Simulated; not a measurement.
# Cd2C2O6, HSE06: a self-consistent calculation at fixed positions

Program: an electronic-structure code (development build), plane waves with its own PAW datasets. The cell is strained, with displaced atoms. It was generated, and needn't be a real material.

## Input

Lengths are in Å, energies in eV and positions fractional. Keys for the starting density, mixing and convergence are left out.

```yaml
crystal:
  lattice:
    - [2.465451, 4.12943, 0.031874]
    - [-2.420617, 4.103544, 0.100692]
    - [-2.511535, 1.44371, 5.356321]
  atoms:
    - { symbol: Cd, position: [0.00773, 0.998026, 0.004007] }
    - { symbol: Cd, position: [0.50023, 0.003986, 0.496639] }
    - { symbol: C, position: [0.242609, 0.503079, 0.750671] }
    - { symbol: C, position: [0.753056, 0.494889, 0.247183] }
    - { symbol: O, position: [0.509536, 0.235414, 0.752348] }
    - { symbol: O, position: [0.252543, 0.756015, 0.750631] }
    - { symbol: O, position: [0.988673, 0.497222, 0.749251] }
    - { symbol: O, position: [0.49679, 0.759465, 0.248969] }
    - { symbol: O, position: [0.751065, 0.235335, 0.249717] }
    - { symbol: O, position: [0.011813, 0.495809, 0.253586] }
kpoints:
  mp_grid: { grid: [3, 3, 2], shift: [0, 0, 0] }
magnetization:
  spin_polarized: false
scf:
  occupations: { method: fermi_dirac }
hamiltonian:
  pseudopotentials: { kind: paw }
  xc: hse06
basis:
  ecutwfc: 420
```

## Result

The hybrid ran on the mesh above. Its free energy and density were then corrected to a 5×5×4 mesh, by adding the change that a PBE run showed between the two meshes.

- Free energy: -20419.8728 eV per cell, -2041.9873 eV per atom (its zero depends on the PAW datasets)
- Valence electrons: 84
- k-points at the start of the run: 10
- Spin: not polarised

Electrons near each atom are the smooth valence density's integral over a sphere (radii in Å: Cd 1.40, C 1.06, O 0.95). The spheres may overlap, only waves up to 11 Å⁻¹ are summed, and the values aren't ionic charges.

| Atom | Electrons |
|---|---|
| Cd 1 | 18.75 |
| Cd 2 | 18.76 |
| C 3 | 6.36 |
| C 4 | 6.37 |
| O 5 | 5.99 |
| O 6 | 6.10 |
| O 7 | 6.11 |
| O 8 | 6.03 |
| O 9 | 6.10 |
| O 10 | 6.09 |

Long-wave Fourier components of the smooth valence density, as its integral over the cell times exp(-iG·r), in electrons:

| h k l | d, Å | Re | Im |
|---|---|---|---|
| 0 0 1 | 5.296 | 0.06 | -0.77 |
| 0 1 1 | 4.083 | -0.04 | -0.28 |
| 1 0 0 | 4.072 | 0.04 | -0.55 |
| 1 1 0 | 3.953 | -0.41 | -0.19 |
| 1 0 -1 | 3.741 | 16.3 | -0.61 |
| 1 1 1 | 3.703 | 16.9 | -1.02 |
| 0 1 0 | 3.638 | 16.7 | -0.41 |
| 0 1 2 | 2.940 | 38.2 | -0.19 |
| 1 0 1 | 2.881 | 37.5 | -0.73 |
| 1 1 -1 | 2.813 | 37.0 | -0.73 |
| 0 0 2 | 2.648 | -3.63 | 0.09 |
| 1 1 2 | 2.555 | 0.01 | -1.32 |
| 1 0 -2 | 2.549 | -0.19 | 0.32 |
| 0 1 -1 | 2.481 | 0.24 | 1.06 |

This state isn't known to be the ground state.
